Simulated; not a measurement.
# NbO3K, HSE06: a self-consistent calculation at fixed positions

Program: an electronic-structure code (development build), plane waves with its own PAW datasets. The cell is strained, with displaced atoms. It was generated, and needn't be a real material.

## Input

Lengths are in Å, energies in eV and positions fractional. Keys for the starting density, mixing and convergence are left out.

```yaml
crystal:
  lattice:
    - [3.917029, -0.044499, -0.008025]
    - [-0.044499, 3.973917, -0.025604]
    - [-0.00816, -0.026033, 4.024073]
  atoms:
    - { symbol: Nb, position: [0.507228, 0.48859, 0.480787], spin: 1.0 }
    - { symbol: O, position: [0.467654, 0.507301, 0.027711], spin: 0.0 }
    - { symbol: K, position: [0.998452, 0.017194, 0.006678], spin: 0.0 }
    - { symbol: O, position: [0.536467, 0.020333, 0.539182], spin: 0.0 }
    - { symbol: O, position: [0.980288, 0.524891, 0.558423], spin: 0.0 }
kpoints:
  mp_grid: { grid: [3, 3, 3], shift: [0, 0, 0] }
magnetization:
  spin_polarized: true
scf:
  occupations: { method: fermi_dirac }
hamiltonian:
  pseudopotentials: { kind: paw }
  xc: hse06
basis:
  ecutwfc: 420
```

## Result

The hybrid ran on the mesh above. Its free energy and density were then corrected to a 5×5×5 mesh, by adding the change that a PBE run showed between the two meshes.

- Free energy: -7799.6148 eV per cell, -1559.9230 eV per atom (its zero depends on the PAW datasets)
- Valence electrons: 40
- k-points at the start of the run: 14
- Spin: collinear, with every site's spin moment under 0.01 μB

Electrons near each atom are the smooth valence density's integral over a sphere (radii in Å: Nb 1.40, O 0.95, K 1.40). The spheres may overlap, only waves up to 11 Å⁻¹ are summed, and the values aren't ionic charges.

| Atom | Electrons |
|---|---|
| Nb 1 | 12.18 |
| O 2 | 5.82 |
| K 3 | 7.95 |
| O 4 | 5.81 |
| O 5 | 5.82 |

Long-wave Fourier components of the smooth valence density, as the integral over the cell of the density times exp(-iG·r), in electrons:

| h k l | d, Å | Re | Im |
|---|---|---|---|
| 0 0 1 | 4.024 | -6.90 | 0.93 |
| 0 1 0 | 3.973 | -7.30 | -0.92 |
| 1 0 0 | 3.916 | -7.04 | 1.24 |
| 0 1 -1 | 2.846 | 6.56 | -0.80 |
| 1 -1 0 | 2.821 | 6.50 | 0.09 |
| 1 0 -1 | 2.812 | 7.26 | -4.43 |
| 0 1 1 | 2.809 | 6.18 | 0.90 |
| 1 0 1 | 2.800 | 6.09 | -0.74 |
| 1 1 0 | 2.758 | 6.53 | 2.02 |
| 1 -1 1 | 2.317 | 9.75 | -1.01 |
| 1 -1 -1 | 2.303 | 8.90 | 6.00 |
| 1 1 -1 | 2.288 | 9.43 | 2.23 |
| 1 1 1 | 2.262 | 8.84 | -4.69 |
| 0 0 2 | 2.012 | 14.5 | -3.99 |

This state isn't known to be the ground state.
